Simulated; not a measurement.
# SmS, a composed functional: a self-consistent calculation at fixed positions

Program: an electronic-structure code (development build), plane waves with its own PAW datasets. The cell is a known structure type with other elements put in, then strained and with its atoms displaced. It was generated, and needn't be a real material.

## Input

Lengths are in Å, energies in eV and positions fractional. Keys for the starting density, mixing and convergence are left out.

```yaml
crystal:
  lattice:
    - [0.003011, 2.809481, 2.80361]
    - [2.822411, 0.007335, 2.799286]
    - [2.836708, 2.819455, -0.006963]
  atoms:
    - { symbol: Sm, position: [0.030926, 0.003931, 0.01178] }
    - { symbol: S, position: [0.53603, 0.435035, 0.493667] }
kpoints:
  mp_grid: { grid: [6, 6, 6], shift: [0.0, 0.5, 0.5] }
magnetization:
  spin_polarized: false
scf:
  occupations: { method: fermi_dirac, width: 0.1356 }
  lower_state_search: "off"
hamiltonian:
  pseudopotentials: { kind: paw }
  xc: { exchange: b88, correlation: lyp }
basis:
  ecutwfc: 420
```

## Result

- Free energy: -9171.7207 eV per cell, -4585.8604 eV per atom (its zero depends on the PAW datasets)
- Energy extrapolated to zero smearing: -9171.2193 eV per cell
- Valence electrons: 22
- k-points at the start of the run: 108
- Spin: not polarised

Electrons near each atom are the smooth valence density's integral over a sphere (radii in Å: Sm 1.40, S 1.32). The spheres may overlap, only waves up to 11 Å⁻¹ are summed, and the values aren't ionic charges.

| Atom | Electrons |
|---|---|
| Sm 1 | 13.85 |
| S 2 | 5.56 |

Long-wave Fourier components of the smooth valence density, as its integral over the cell times exp(-iG·r), in electrons:

| h k l | d, Å | Re | Im |
|---|---|---|---|
| 0 0 1 | 3.262 | 6.30 | -0.82 |
| 1 1 1 | 3.251 | 5.99 | -3.41 |
| 1 0 0 | 3.247 | 6.20 | -1.12 |
| 0 1 0 | 3.240 | 6.55 | -1.47 |
| 0 1 1 | 2.828 | 10.4 | 0.26 |
| 1 0 1 | 2.811 | 10.2 | -2.61 |
| 1 1 0 | 2.805 | 10.3 | -1.32 |
| 1 1 2 | 2.000 | 5.55 | -1.60 |
| 1 0 -1 | 1.996 | 5.81 | -0.82 |
| 1 2 1 | 1.988 | 5.43 | -1.09 |
| 1 -1 0 | 1.988 | 5.61 | -1.33 |
| 0 1 -1 | 1.986 | 5.78 | 0.54 |
| 2 1 1 | 1.984 | 5.24 | -2.35 |
| 0 1 2 | 1.708 | 3.46 | -0.75 |

This state isn't known to be the ground state.
